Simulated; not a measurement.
# Ir4Y2Si4, a composed functional: a self-consistent calculation at fixed positions

Program: an electronic-structure code (development build), plane waves with its own PAW datasets. The cell is strained, with displaced atoms. It was generated, and needn't be a real material.

## Input

Lengths are in Å, energies in eV and positions fractional. Keys for the starting density, mixing and convergence are left out.

```yaml
crystal:
  lattice:
    - [4.098222, -0.076027, -0.092799]
    - [-0.076027, 4.09139, 0.027747]
    - [-0.221513, 0.066234, 9.584138]
  atoms:
    - { symbol: Ir, position: [0.763175, 0.243174, 0.009351] }
    - { symbol: Ir, position: [0.213799, 0.764213, 0.988928] }
    - { symbol: Ir, position: [0.292017, 0.24051, 0.618213] }
    - { symbol: Ir, position: [0.743997, 0.727615, 0.392419] }
    - { symbol: "Y", position: [0.251592, 0.194893, 0.243411] }
    - { symbol: "Y", position: [0.680443, 0.712921, 0.743285] }
    - { symbol: Si, position: [0.783021, 0.290673, 0.463467] }
    - { symbol: Si, position: [0.24111, 0.668642, 0.492619] }
    - { symbol: Si, position: [0.253815, 0.265024, 0.882102] }
    - { symbol: Si, position: [0.745978, 0.759617, 0.130018] }
kpoints:
  mp_grid: { grid: [5, 5, 2], shift: [0.5, 0.5, 0.0] }
magnetization:
  spin_polarized: false
scf:
  occupations: { method: gaussian, width: 0.2226 }
  lower_state_search: "off"
hamiltonian:
  pseudopotentials: { kind: paw }
  xc: { exchange: rpw86, correlation: lyp }
basis:
  ecutwfc: 420
```

## Result

- Free energy: -58361.5536 eV per cell, -5836.1554 eV per atom (its zero depends on the PAW datasets)
- Energy extrapolated to zero smearing: -58361.4888 eV per cell
- Valence electrons: 106
- k-points at the start of the run: 26
- Spin: not polarised

Electrons near each atom are the smooth valence density's integral over a sphere (radii in Å: Ir 1.40, Y 1.40, Si 1.40). The spheres may overlap, only waves up to 11 Å⁻¹ are summed, and the values aren't ionic charges.

| Atom | Electrons |
|---|---|
| Ir 1 | 16.41 |
| Ir 2 | 16.41 |
| Ir 3 | 16.45 |
| Ir 4 | 16.90 |
| Y 5 | 9.02 |
| Y 6 | 9.01 |
| Si 7 | 5.10 |
| Si 8 | 4.68 |
| Si 9 | 4.35 |
| Si 10 | 4.17 |

Long-wave Fourier components of the smooth valence density, as its integral over the cell times exp(-iG·r), in electrons:

| h k l | d, Å | Re | Im |
|---|---|---|---|
| 0 0 1 | 9.576 | 5.70 | -0.18 |
| 0 0 2 | 4.788 | 20.2 | 0.04 |
| 1 0 0 | 4.093 | -2.56 | -0.02 |
| 0 1 0 | 4.089 | -0.25 | -0.11 |
| 1 0 -1 | 3.827 | -1.34 | 3.54 |
| 0 1 1 | 3.777 | 7.59 | -3.30 |
| 0 1 -1 | 3.744 | 0.26 | 1.28 |
| 1 0 1 | 3.703 | 13.1 | -5.61 |
| 0 0 3 | 3.192 | 27.7 | -1.64 |
| 1 0 -2 | 3.183 | 21.4 | -1.08 |
| 0 1 2 | 3.129 | -20.6 | -1.48 |
| 0 1 -2 | 3.091 | 19.6 | 3.37 |
| 1 0 2 | 3.044 | -9.80 | 4.64 |
| 1 -1 0 | 2.947 | 9.99 | -6.14 |

This state isn't known to be the ground state.
